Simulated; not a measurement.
# In2Br6, PBE: a self-consistent calculation at fixed positions

Program: an electronic-structure code (development build), plane waves with its own PAW datasets. The cell matches entry 1539511 of the Crystallography Open Database, at 1.006 times its volume per atom.

## Input

Lengths are in Å, energies in eV and positions fractional. Keys for the starting density, mixing and convergence are left out.

```yaml
crystal:
  lattice:
    - [6.659049, 0.0, 0.0]
    - [3.329524, -5.831928, 0.0]
    - [2.162638, 0.0, -6.284315]
  atoms:
    - { symbol: In, position: [0.1666, 0.6668, 0.0], spin: 0.125 }
    - { symbol: In, position: [0.8334, 0.3332, 0.0], spin: 0.125 }
    - { symbol: Br, position: [0.2309, 0.0, 0.7538], spin: 0.125 }
    - { symbol: Br, position: [0.7691, 0.0, 0.2462], spin: 0.125 }
    - { symbol: Br, position: [0.928, 0.6508, 0.7579], spin: 0.125 }
    - { symbol: Br, position: [0.4212, 0.6508, 0.2421], spin: 0.125 }
    - { symbol: Br, position: [0.072, 0.3492, 0.2421], spin: 0.125 }
    - { symbol: Br, position: [0.5788, 0.3492, 0.7579], spin: 0.125 }
kpoints:
  mp_grid: { grid: [3, 3, 3], shift: [0.0, 0.5, 0.5] }
magnetization:
  spin_polarized: true
scf:
  occupations: { method: fermi_dirac, width: 0.0349 }
hamiltonian:
  pseudopotentials: { kind: paw }
  xc: pbe
basis:
  ecutwfc: 420
total_charge: -1.0
```

## Result

- Free energy: -27895.1710 eV per cell, -3486.8964 eV per atom (its zero depends on the PAW datasets)
- Energy extrapolated to zero smearing: -27895.1602 eV per cell
- Valence electrons: 69
- k-points at the start of the run: 10
- Spin: collinear, with every site's spin moment under 0.01 μB

Electrons near each atom are the smooth valence density's integral over a sphere (radii in Å: In 1.40, Br 1.40). The spheres may overlap, only waves up to 11 Å⁻¹ are summed, and the values aren't ionic charges.

| Atom | Electrons |
|---|---|
| In 1 | 11.52 |
| In 2 | 11.52 |
| Br 3 | 6.14 |
| Br 4 | 6.14 |
| Br 5 | 6.16 |
| Br 6 | 6.16 |
| Br 7 | 6.16 |
| Br 8 | 6.16 |

Long-wave Fourier components of the smooth valence density, as its integral over the cell times exp(-iG·r), in electrons:

| h k l | d, Å | Re | Im |
|---|---|---|---|
| 0 0 1 | 6.284 | 23.6 | 0.00 |
| 0 1 0 | 5.832 | -12.6 | 0.00 |
| 1 0 0 | 5.541 | 12.1 | 0.00 |
| 1 1 0 | 5.541 | 12.1 | 0.00 |
| 1 0 1 | 4.912 | 11.0 | 0.00 |
| 1 1 1 | 4.912 | 11.0 | 0.00 |
| 0 1 1 | 4.275 | -9.77 | 0.00 |
| 0 1 -1 | 4.275 | -9.77 | 0.00 |
| 1 0 -1 | 3.668 | 8.07 | 0.00 |
| 1 1 -1 | 3.668 | 8.07 | 0.00 |
| 1 -1 0 | 3.308 | -15.7 | 0.00 |
| 1 2 0 | 3.308 | -15.7 | 0.00 |
| 2 1 1 | 3.274 | 16.3 | 0.00 |
| 1 -1 1 | 3.158 | 2.93 | 0.00 |

This state isn't known to be the ground state.
